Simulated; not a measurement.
# ScV2O7K3, a composed functional: a self-consistent calculation at fixed positions

Program: an electronic-structure code (development build), plane waves with its own PAW datasets. The cell is a crystal's, with a point defect. It was generated, and needn't be a real material.

## Input

Lengths are in Å, energies in eV and positions fractional. Keys for the starting density, mixing and convergence are left out.

```yaml
crystal:
  lattice:
    - [5.802568, 0.205233, 0.017699]
    - [-2.723546, 4.964999, -0.004907]
    - [0.022953, 0.005904, 7.956412]
  atoms:
    - { symbol: Sc, position: [0.995773, 0.997251, 0.499754] }
    - { symbol: V, position: [0.662882, 0.335295, 0.752878] }
    - { symbol: V, position: [0.336592, 0.676791, 0.254578] }
    - { symbol: O, position: [0.664172, 0.332745, 0.964057] }
    - { symbol: O, position: [0.337295, 0.165563, 0.669282] }
    - { symbol: O, position: [0.829156, 0.164062, 0.665202] }
    - { symbol: O, position: [0.829044, 0.660123, 0.667828] }
    - { symbol: O, position: [0.173392, 0.340743, 0.332609] }
    - { symbol: O, position: [0.164597, 0.826439, 0.334594] }
    - { symbol: O, position: [0.663181, 0.83371, 0.331777] }
    - { symbol: K, position: [0.673369, 0.342439, 0.31205] }
    - { symbol: K, position: [0.330198, 0.670406, 0.686645] }
    - { symbol: K, position: [0.999626, 0.998755, 0.999824] }
kpoints:
  mp_grid: { grid: [4, 4, 3], shift: [0.5, 0.0, 0.0] }
magnetization:
  spin_polarized: false
scf:
  occupations: { method: fermi_dirac }
  lower_state_search: "off"
hamiltonian:
  pseudopotentials: { kind: paw }
  xc: { exchange: { pbe: 0.57, b88: 0.43 }, correlation: pbe }
basis:
  ecutwfc: 420
```

## Result

- Free energy: -16575.6142 eV per cell, -1275.0472 eV per atom (its zero depends on the PAW datasets)
- Energy extrapolated to zero smearing: -16575.5607 eV per cell
- Valence electrons: 106
- k-points at the start of the run: 24
- Spin: not polarised

Electrons near each atom are the smooth valence density's integral over a sphere (radii in Å: Sc 1.40, V 1.40, O 0.95, K 1.40). The spheres may overlap, only waves up to 11 Å⁻¹ are summed, and the values aren't ionic charges.

| Atom | Electrons |
|---|---|
| Sc 1 | 9.74 |
| V 2 | 14.20 |
| V 3 | 13.54 |
| O 4 | 5.65 |
| O 5 | 5.65 |
| O 6 | 5.69 |
| O 7 | 5.68 |
| O 8 | 5.65 |
| O 9 | 5.74 |
| O 10 | 5.66 |
| K 11 | 7.86 |
| K 12 | 7.85 |
| K 13 | 7.80 |

Long-wave Fourier components of the smooth valence density, as its integral over the cell times exp(-iG·r), in electrons:

| h k l | d, Å | Re | Im |
|---|---|---|---|
| 0 0 1 | 7.956 | -19.8 | 1.27 |
| 1 0 0 | 5.186 | -0.11 | 5.08 |
| 0 1 0 | 5.058 | 0.42 | -3.69 |
| 1 -1 0 | 4.880 | -0.10 | -5.26 |
| 1 0 1 | 4.356 | -19.9 | 3.76 |
| 1 0 -1 | 4.333 | 11.7 | 5.40 |
| 0 1 1 | 4.271 | 12.7 | -5.66 |
| 0 1 -1 | 4.266 | -20.3 | -4.69 |
| 1 -1 1 | 4.168 | 12.7 | -5.12 |
| 1 -1 -1 | 4.152 | -19.9 | -4.87 |
| 0 0 2 | 3.978 | -25.3 | 3.11 |
| 1 0 2 | 3.165 | 19.1 | 2.38 |
| 1 0 -2 | 3.147 | 20.6 | 4.91 |
| 0 1 2 | 3.129 | 20.0 | -5.69 |

This state isn't known to be the ground state.
